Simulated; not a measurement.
# Te2C2O6, r2SCAN: a self-consistent calculation at fixed positions

Program: an electronic-structure code (development build), plane waves with its own PAW datasets. The cell is a known structure type with other elements put in, at an estimated volume. It was generated, and needn't be a real material.

## Input

Lengths are in Å, energies in eV and positions fractional. Keys for the starting density, mixing and convergence are left out.

```yaml
crystal:
  lattice:
    - [5.141271, 0.0, 0.0]
    - [-2.570635, 4.452473, 0.0]
    - [-2.570635, 1.484158, 5.596798]
  atoms:
    - { symbol: Te, position: [0.0, 0.0, 0.0] }
    - { symbol: Te, position: [0.5, 0.5, 0.5] }
    - { symbol: C, position: [0.25, 0.75, 0.75] }
    - { symbol: C, position: [0.75, 0.25, 0.25] }
    - { symbol: O, position: [0.5264, 0.75, 0.75] }
    - { symbol: O, position: [0.25, 0.0264, 0.75] }
    - { symbol: O, position: [0.9736, 0.4736, 0.75] }
    - { symbol: O, position: [0.4736, 0.25, 0.25] }
    - { symbol: O, position: [0.75, 0.9736, 0.25] }
    - { symbol: O, position: [0.0264, 0.5264, 0.25] }
kpoints:
  mp_grid: { grid: [4, 4, 3], shift: [0.5, 0.5, 0.5] }
magnetization:
  spin_polarized: false
scf:
  occupations: { method: fermi_dirac, width: 0.0391 }
  lower_state_search: "off"
hamiltonian:
  pseudopotentials: { kind: paw }
  xc: r2scan
basis:
  ecutwfc: 500
```

## Result

- Free energy: -17890.4144 eV per cell, -1789.0414 eV per atom (its zero depends on the PAW datasets)
- Energy extrapolated to zero smearing: -17890.4003 eV per cell
- Valence electrons: 76
- k-points at the start of the run: 16
- Spin: not polarised

Electrons near each atom are the smooth valence density's integral over a sphere (radii in Å: Te 1.40, C 1.06, O 0.95). The spheres may overlap, only waves up to 11 Å⁻¹ are summed, and the values aren't ionic charges.

| Atom | Electrons |
|---|---|
| Te 1 | 13.88 |
| Te 2 | 13.88 |
| C 3 | 4.64 |
| C 4 | 4.64 |
| O 5 | 5.75 |
| O 6 | 5.75 |
| O 7 | 5.75 |
| O 8 | 5.75 |
| O 9 | 5.75 |
| O 10 | 5.75 |

Long-wave Fourier components of the smooth valence density, as its integral over the cell times exp(-iG·r), in electrons:

| h k l | d, Å | Re | Im |
|---|---|---|---|
| 0 1 1 | 3.933 | 10.5 | 0.00 |
| 1 0 -1 | 3.933 | 10.5 | 0.00 |
| 1 -1 0 | 3.933 | 10.5 | 0.00 |
| 0 1 -1 | 3.054 | 28.9 | 0.00 |
| 1 0 1 | 3.054 | 28.9 | 0.00 |
| 1 -1 -2 | 3.054 | 28.9 | 0.00 |
| 0 0 2 | 2.798 | -11.1 | 0.00 |
| 1 1 0 | 2.571 | 9.22 | 0.00 |
| 1 -2 -1 | 2.571 | 9.22 | 0.00 |
| 2 -1 -1 | 2.571 | 9.22 | 0.00 |
| 1 1 1 | 2.336 | 16.6 | 0.00 |
| 1 1 -1 | 2.336 | -16.6 | 0.00 |
| 1 -2 -2 | 2.336 | -16.6 | 0.00 |
| 1 -2 0 | 2.336 | 16.6 | 0.00 |

This state isn't known to be the ground state.
